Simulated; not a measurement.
# Al12Fe4, r2SCAN: a self-consistent calculation at fixed positions

Program: an electronic-structure code (development build), plane waves with its own PAW datasets. The cell is a known structure type with other elements put in, at an estimated volume. It was generated, and needn't be a real material.

## Input

Lengths are in Å, energies in eV and positions fractional. Keys for the starting density, mixing and convergence are left out.

```yaml
crystal:
  lattice:
    - [0.0, 3.523387, 0.0]
    - [8.03693, -1.761693, 0.0]
    - [1.692441, 0.0, -8.045145]
  atoms:
    - { symbol: Al, position: [0.0, 0.0, 0.8491] }
    - { symbol: Al, position: [0.875, 0.75, 0.6494] }
    - { symbol: Al, position: [0.5, 0.0, 0.0991] }
    - { symbol: Al, position: [0.75, 0.5, 0.9497] }
    - { symbol: Fe, position: [0.0, 0.0, 0.3491] }
    - { symbol: Al, position: [0.25, 0.5, 0.6997] }
    - { symbol: Al, position: [0.125, 0.25, 0.5] }
    - { symbol: Fe, position: [0.375, 0.75, 0.8994] }
    - { symbol: Al, position: [0.25, 0.5, 0.1997] }
    - { symbol: Al, position: [0.625, 0.25, 0.75] }
    - { symbol: Al, position: [0.5, 0.0, 0.5991] }
    - { symbol: Fe, position: [0.75, 0.5, 0.4497] }
    - { symbol: Al, position: [0.625, 0.25, 0.275] }
    - { symbol: Al, position: [0.375, 0.75, 0.3994] }
    - { symbol: Fe, position: [0.125, 0.25, 0.0] }
    - { symbol: Al, position: [0.875, 0.75, 0.1494] }
kpoints:
  mp_grid: { grid: [5, 3, 3], shift: [0.5, 0.0, 0.5] }
magnetization:
  spin_polarized: false
scf:
  occupations: { method: fermi_dirac }
  lower_state_search: "off"
hamiltonian:
  pseudopotentials: { kind: paw }
  xc: r2scan
basis:
  ecutwfc: 500
```

## Result

- Free energy: -24428.2627 eV per cell, -1526.7664 eV per atom (its zero depends on the PAW datasets)
- Energy extrapolated to zero smearing: -24428.0963 eV per cell
- Valence electrons: 100
- k-points at the start of the run: 23
- Spin: not polarised

Electrons near each atom are the smooth valence density's integral over a sphere (radii in Å: Al 1.40, Fe 1.40). The spheres may overlap, only waves up to 11 Å⁻¹ are summed, and the values aren't ionic charges.

| Atom | Electrons |
|---|---|
| Al 1 | 2.36 |
| Al 2 | 2.33 |
| Al 3 | 2.27 |
| Al 4 | 2.28 |
| Fe 5 | 15.76 |
| Al 6 | 2.33 |
| Al 7 | 2.44 |
| Fe 8 | 15.75 |
| Al 9 | 2.32 |
| Al 10 | 2.36 |
| Al 11 | 2.37 |
| Fe 12 | 15.78 |
| Al 13 | 2.33 |
| Al 14 | 2.30 |
| Fe 15 | 15.69 |
| Al 16 | 2.32 |

Long-wave Fourier components of the smooth valence density, as the integral over the cell of the density times exp(-iG·r), in electrons:

| h k l | d, Å | Re | Im |
|---|---|---|---|
| 0 0 1 | 8.045 | 3.11 | -6.79 |
| 0 1 0 | 7.865 | 0.02 | -0.02 |
| 0 1 1 | 6.311 | -2.79 | -8.43 |
| 0 1 -1 | 5.122 | 11.9 | 4.12 |
| 0 0 2 | 4.023 | 21.5 | 30.3 |
| 0 2 0 | 3.932 | 0.00 | -0.03 |
| 0 1 2 | 3.924 | -24.4 | -4.13 |
| 0 2 1 | 3.860 | -39.5 | -20.4 |
| 1 0 0 | 3.438 | 11.6 | -4.79 |
| 1 -1 0 | 3.438 | 11.6 | 4.79 |
| 0 1 -2 | 3.315 | -2.24 | -12.1 |
| 0 2 -1 | 3.277 | -37.9 | 19.5 |
| 1 -1 -1 | 3.214 | 3.26 | 39.2 |
| 1 0 1 | 3.214 | 3.26 | -39.2 |

This state isn't known to be the ground state. Spin polarisation was switched off, and a magnetic state may lie much lower.
